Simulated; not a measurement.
# Au2Cl2Ca2, a composed functional: a self-consistent calculation at fixed positions

Program: an electronic-structure code (development build), plane waves with its own PAW datasets. The cell is a known structure type with other elements put in, at an estimated volume. It was generated, and needn't be a real material.

## Input

Lengths are in Å, energies in eV and positions fractional. Keys for the starting density, mixing and convergence are left out.

```yaml
crystal:
  lattice:
    - [-2.263639, 3.568729, 3.908367]
    - [4.527278, 0.0, 0.0]
    - [2.263639, 3.568729, -3.908367]
  atoms:
    - { symbol: Au, position: [0.89909, 0.68259, 0.53391] }
    - { symbol: Au, position: [0.46609, 0.68259, 0.10091] }
    - { symbol: Cl, position: [0.3206, 0.013, 0.2946] }
    - { symbol: Cl, position: [0.7054, 0.013, 0.6794] }
    - { symbol: Ca, position: [0.3058, 0.3058, 0.6942] }
    - { symbol: Ca, position: [0.8876, 0.3876, 0.1124] }
kpoints:
  mp_grid: { grid: [4, 5, 4], shift: [0.0, 0.5, 0.0] }
magnetization:
  spin_polarized: false
scf:
  occupations: { method: gaussian, width: 0.0158 }
  lower_state_search: "off"
hamiltonian:
  pseudopotentials: { kind: paw }
  xc: { exchange: r2scan, correlation: pbe }
basis:
  ecutwfc: 500
```

## Result

- Free energy: -32138.4813 eV per cell, -5356.4136 eV per atom (its zero depends on the PAW datasets)
- Energy extrapolated to zero smearing: -32138.4812 eV per cell
- Valence electrons: 72
- k-points at the start of the run: 27
- Spin: not polarised

Electrons near each atom are the smooth valence density's integral over a sphere (radii in Å: Au 1.40, Cl 1.28, Ca 1.40). The spheres may overlap, only waves up to 11 Å⁻¹ are summed, and the values aren't ionic charges.

| Atom | Electrons |
|---|---|
| Au 1 | 17.93 |
| Au 2 | 17.93 |
| Cl 3 | 6.34 |
| Cl 4 | 6.34 |
| Ca 5 | 8.34 |
| Ca 6 | 8.36 |

Long-wave Fourier components of the smooth valence density, as its integral over the cell times exp(-iG·r), in electrons:

| h k l | d, Å | Re | Im |
|---|---|---|---|
| 0 0 1 | 5.271 | -3.48 | -4.19 |
| 1 0 0 | 5.271 | -3.48 | 4.19 |
| 0 1 0 | 3.918 | -9.82 | 14.7 |
| 1 -1 -1 | 3.918 | -9.82 | 14.7 |
| 1 0 -1 | 3.908 | -13.8 | -12.0 |
| 0 1 1 | 3.823 | 2.54 | 0.00 |
| 1 -1 0 | 3.823 | 2.54 | 0.00 |
| 1 0 1 | 3.569 | -18.3 | 0.00 |
| 0 1 -1 | 2.733 | -9.79 | -4.70 |
| 1 1 0 | 2.733 | -9.79 | -4.70 |
| 1 -1 -2 | 2.733 | -9.79 | -4.71 |
| 2 -1 -1 | 2.733 | -9.79 | -4.71 |
| 0 1 2 | 2.638 | -2.06 | 24.7 |
| 1 1 1 | 2.638 | -2.06 | -24.7 |

This state isn't known to be the ground state.
